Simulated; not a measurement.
# LiGa2Pd, PBE: a self-consistent calculation at fixed positions

Program: an electronic-structure code (development build), plane waves with its own PAW datasets. The cell is strained, with displaced atoms. It was generated, and needn't be a real material.

## Input

Lengths are in Å, energies in eV and positions fractional. Keys for the starting density, mixing and convergence are left out.

```yaml
crystal:
  lattice:
    - [-0.005533, 2.945544, 3.135777]
    - [3.000387, -0.060859, 3.191103]
    - [3.0181, 3.018583, -0.078571]
  atoms:
    - { symbol: Li, position: [0.986468, 0.957624, 0.019407] }
    - { symbol: Ga, position: [0.188368, 0.278656, 0.297984] }
    - { symbol: Ga, position: [0.750209, 0.746677, 0.776181] }
    - { symbol: Pd, position: [0.509486, 0.463006, 0.469051] }
kpoints:
  mp_grid: { grid: [5, 5, 5], shift: [0.5, 0.5, 0.5] }
magnetization:
  spin_polarized: false
scf:
  occupations: { method: fermi_dirac }
  lower_state_search: "off"
hamiltonian:
  pseudopotentials: { kind: paw }
  xc: pbe
basis:
  ecutwfc: 420
```

## Result

- Free energy: -14745.1671 eV per cell, -3686.2918 eV per atom (its zero depends on the PAW datasets)
- Energy extrapolated to zero smearing: -14745.1499 eV per cell
- Valence electrons: 47
- k-points at the start of the run: 63
- Spin: not polarised

Electrons near each atom are the smooth valence density's integral over a sphere (radii in Å: Li 1.40, Ga 1.40, Pd 1.40). The spheres may overlap, only waves up to 11 Å⁻¹ are summed, and the values aren't ionic charges.

| Atom | Electrons |
|---|---|
| Li 1 | 3.02 |
| Ga 2 | 12.23 |
| Ga 3 | 12.12 |
| Pd 4 | 17.51 |

Long-wave Fourier components of the smooth valence density, as its integral over the cell times exp(-iG·r), in electrons:

| h k l | d, Å | Re | Im |
|---|---|---|---|
| 0 0 1 | 3.610 | -12.3 | -2.52 |
| 0 1 0 | 3.583 | -12.8 | -2.33 |
| 1 0 0 | 3.500 | -7.23 | 1.70 |
| 1 1 1 | 3.493 | -10.6 | -4.16 |
| 1 1 0 | 3.200 | -4.68 | 0.69 |
| 0 1 1 | 3.012 | -4.59 | 10.7 |
| 1 0 1 | 3.010 | -4.57 | 2.23 |
| 0 1 -1 | 2.241 | 24.9 | 3.22 |
| 1 0 -1 | 2.201 | 22.7 | 4.13 |
| 1 2 1 | 2.185 | 22.7 | 2.49 |
| 2 1 1 | 2.147 | 23.3 | 3.96 |
| 1 1 2 | 2.133 | 21.9 | -0.58 |
| 1 -1 0 | 2.125 | 22.5 | 1.15 |
| 1 1 -1 | 1.936 | -3.61 | 1.54 |

This state isn't known to be the ground state.
